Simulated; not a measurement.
# Cu2F2, PBE +U: a self-consistent calculation at fixed positions

Program: an electronic-structure code (development build), plane waves with its own PAW datasets. The cell matches entry 9008843 of the Crystallography Open Database, at 1.002 times its volume per atom.

## Input

Lengths are in Å, energies in eV and positions fractional. Keys for the starting density, mixing and convergence are left out.

```yaml
crystal:
  lattice:
    - [2.12904667, 2.12904667, 4.25809333]
    - [-2.12904667, 2.12904667, 0.0]
    - [2.12904667, 2.12904667, 0.0]
  atoms:
    - { symbol: Cu, position: [0.0, 0.0, 0.0] }
    - { symbol: Cu, position: [0.5, 0.5, 0.0] }
    - { symbol: F, position: [0.25, 0.0, 0.25] }
    - { symbol: F, position: [0.75, 0.5, 0.25] }
kpoints:
  mp_grid: { grid: [4, 6, 7], shift: [0.0, 0.5, 0.5] }
magnetization:
  spin_polarized: true
scf:
  occupations: { method: fermi_dirac }
hamiltonian:
  pseudopotentials: { kind: paw }
  xc: pbe
  hubbard:
    projectors: all-electron-ortho-atomic
    sites: [{ species: Cu, l: d, u: 5.98, j: 0.47 }]
basis:
  ecutwfc: 420
```

## Result

- Free energy: -14861.1421 eV per cell, -3715.2855 eV per atom (its zero depends on the PAW datasets)
- Energy extrapolated to zero smearing: -14861.1350 eV per cell
- Valence electrons: 52
- k-points at the start of the run: 45
- Spin: collinear, with every site's spin moment under 0.01 μB

Electrons near each atom are the smooth valence density's integral over a sphere (radii in Å: Cu 1.40, F 0.96). The spheres may overlap, only waves up to 11 Å⁻¹ are summed, and the values aren't ionic charges.

| Atom | Electrons |
|---|---|
| Cu 1 | 19.77 |
| Cu 2 | 19.77 |
| F 3 | 6.85 |
| F 4 | 6.85 |

Long-wave Fourier components of the smooth valence density, as its integral over the cell times exp(-iG·r), in electrons:

| h k l | d, Å | Re | Im |
|---|---|---|---|
| 2 0 1 | 2.458 | 26.6 | 9.55 |
| 0 0 1 | 2.458 | 26.6 | -9.55 |
| 1 1 0 | 2.458 | 26.6 | -9.55 |
| 1 -1 0 | 2.458 | 26.6 | -9.55 |
| 1 1 1 | 2.129 | 15.7 | 0.00 |
| 1 -1 1 | 2.129 | 15.7 | 0.00 |
| 2 0 0 | 2.129 | 15.7 | 0.00 |
| 0 2 0 | 1.506 | 22.9 | 0.00 |
| 2 0 2 | 1.506 | 22.9 | 0.00 |
| 3 1 1 | 1.506 | 22.9 | 0.00 |
| 3 -1 1 | 1.506 | 22.9 | 0.00 |
| 1 1 -1 | 1.506 | 22.9 | 0.00 |
| 1 -1 -1 | 1.506 | 22.9 | 0.00 |
| 3 1 2 | 1.284 | 14.1 | -3.96 |

This state isn't known to be the ground state.
